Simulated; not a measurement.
# NaO2Cu, a composed functional: a self-consistent calculation at fixed positions

Program: an electronic-structure code (development build), plane waves with its own PAW datasets. The cell is strained, with displaced atoms. It was generated, and needn't be a real material.

## Input

Lengths are in Å, energies in eV and positions fractional. Keys for the starting density, mixing and convergence are left out.

```yaml
crystal:
  lattice:
    - [-0.004105, 2.763589, -0.002374]
    - [3.177854, -1.38654, -0.000794]
    - [-0.052564, 1.386406, -5.267591]
  atoms:
    - { symbol: Na, position: [0.552284, 0.470284, 0.483796], spin: 0.0 }
    - { symbol: O, position: [0.347717, 0.870194, 0.201219], spin: 0.0 }
    - { symbol: O, position: [0.64512, 0.094365, 0.787117], spin: 0.0 }
    - { symbol: Cu, position: [0.995134, 0.071783, 0.035071], spin: 1.0 }
kpoints:
  mp_grid: { grid: [7, 6, 4], shift: [0, 0, 0] }
magnetization:
  spin_polarized: true
scf:
  occupations: { method: methfessel_paxton, width: 0.1547 }
hamiltonian:
  pseudopotentials: { kind: paw }
  xc: { preset: r2scan0, exx: 0.374 }
basis:
  ecutwfc: 500
```

## Result

- Free energy: -9250.1223 eV per cell, -2312.5306 eV per atom (its zero depends on the PAW datasets)
- Energy extrapolated to zero smearing: -9250.1223 eV per cell
- Valence electrons: 40
- k-points at the start of the run: 86
- Spin: collinear
- Total spin moment of the cell: about 0.0 μB

Electrons near each atom are the smooth valence density's integral over a sphere (radii in Å: Na 1.40, O 0.95, Cu 1.40). The spheres may overlap, only waves up to 11 Å⁻¹ are summed, and the values aren't ionic charges. The spin moments are the program's own, from other spheres that don't overlap.

| Atom | Electrons | Spin moment, μB |
|---|---|---|
| Na 1 | 8.40 | 0.00 |
| O 2 | 5.84 | -0.05 |
| O 3 | 5.63 | -0.32 |
| Cu 4 | 19.96 | 0.37 |

Long-wave Fourier components of the smooth valence density, as its integral over the cell times exp(-iG·r), in electrons:

| h k l | d, Å | Re | Im |
|---|---|---|---|
| 0 0 1 | 5.266 | 11.7 | -4.39 |
| 0 1 0 | 3.176 | 13.6 | -6.81 |
| 0 1 -1 | 2.730 | 16.2 | -2.78 |
| 0 1 1 | 2.709 | 23.6 | -5.71 |
| 0 0 2 | 2.633 | 11.3 | -5.01 |
| 1 -1 1 | 2.469 | 3.30 | 6.08 |
| 1 -1 0 | 2.463 | 9.36 | 3.70 |
| 1 0 0 | 2.462 | 2.68 | 2.20 |
| 1 0 1 | 2.460 | 11.5 | -4.22 |
| 1 -1 2 | 2.061 | 21.5 | -1.29 |
| 1 0 -1 | 2.055 | 20.2 | 0.49 |
| 1 0 2 | 2.051 | 5.86 | -3.91 |
| 1 -1 -1 | 2.051 | 4.16 | 10.6 |
| 0 1 -2 | 2.036 | 0.07 | -0.27 |

This state isn't known to be the ground state.
